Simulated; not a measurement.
# Sn3Lu3Pd6, a composed functional: a self-consistent calculation at fixed positions

Program: an electronic-structure code (development build), plane waves with its own PAW datasets. The cell is a slab in vacuum. It was generated, and needn't be a real material.

## Input

Lengths are in Å, energies in eV and positions fractional. Keys for the starting density, mixing and convergence are left out.

```yaml
crystal:
  lattice:
    - [4.702653, 0.0, 0.0]
    - [2.272179, 4.042424, 0.0]
    - [0.0, 0.0, 27.62086837]
  atoms:
    - { symbol: Sn, position: [0.532513, 0.525942, 0.30773833] }
    - { symbol: Sn, position: [0.880767, 0.872547, 0.44939774] }
    - { symbol: Sn, position: [0.207318, 0.198285, 0.58546725] }
    - { symbol: Lu, position: [0.190807, 0.22815, 0.38365204] }
    - { symbol: Lu, position: [0.538491, 0.544262, 0.51528142] }
    - { symbol: Lu, position: [0.882815, 0.851352, 0.65517492] }
    - { symbol: Pd, position: [0.551778, 0.52602, 0.41692697] }
    - { symbol: Pd, position: [0.891625, 0.865744, 0.55151125] }
    - { symbol: Pd, position: [0.248597, 0.21328, 0.69226167] }
    - { symbol: Pd, position: [0.891709, 0.874191, 0.34375986] }
    - { symbol: Pd, position: [0.216121, 0.194357, 0.48406998] }
    - { symbol: Pd, position: [0.571921, 0.537283, 0.61976683] }
kpoints:
  mp_grid: { grid: [5, 5, 1], shift: [0.0, 0.5, 0.0] }
magnetization:
  spin_polarized: false
scf:
  occupations: { method: fermi_dirac }
  lower_state_search: "off"
hamiltonian:
  pseudopotentials: { kind: paw }
  xc: { exchange: { rpbe: 0.78, b88: 0.22 }, correlation: pbe }
efield:
  axis: 3
  dipole_correction: true
basis:
  ecutwfc: 420
```

## Result

- Free energy: -104257.9730 eV per cell, -8688.1644 eV per atom (its zero depends on the PAW datasets)
- Energy extrapolated to zero smearing: -104257.8591 eV per cell
- Valence electrons: 225
- k-points at the start of the run: 13
- Spin: not polarised

Electrons near each atom are the smooth valence density's integral over a sphere (radii in Å: Sn 1.40, Lu 1.40, Pd 1.40). The spheres may overlap, only waves up to 11 Å⁻¹ are summed, and the values aren't ionic charges.

| Atom | Electrons |
|---|---|
| Sn 1 | 12.12 |
| Sn 2 | 12.39 |
| Sn 3 | 12.35 |
| Lu 4 | 22.96 |
| Lu 5 | 23.06 |
| Lu 6 | 22.89 |
| Pd 7 | 17.44 |
| Pd 8 | 17.42 |
| Pd 9 | 17.16 |
| Pd 10 | 17.28 |
| Pd 11 | 17.46 |
| Pd 12 | 17.35 |

Long-wave Fourier components of the smooth valence density, as its integral over the cell times exp(-iG·r), in electrons:

| h k l | d, Å | Re | Im |
|---|---|---|---|
| 0 0 1 | 27.621 | -167 | 5.20 |
| 0 0 2 | 13.810 | 46.2 | -2.83 |
| 0 0 3 | 9.207 | 35.5 | -5.06 |
| 0 0 4 | 6.905 | -33.9 | 8.69 |
| 0 0 5 | 5.524 | -9.47 | -1.84 |
| 0 0 6 | 4.604 | 32.7 | -10.9 |
| 1 0 0 | 4.099 | 1.76 | -0.70 |
| 1 0 1 | 4.055 | 0.75 | 5.45 |
| 1 0 -1 | 4.055 | 1.52 | -6.16 |
| 0 1 0 | 4.042 | -4.65 | 0.20 |
| 1 1 0 | 4.030 | -0.98 | 2.66 |
| 0 1 1 | 4.000 | 3.44 | 8.65 |
| 0 1 -1 | 4.000 | 8.95 | -10.3 |
| 1 1 1 | 3.988 | -9.63 | -10.4 |

This state isn't known to be the ground state.
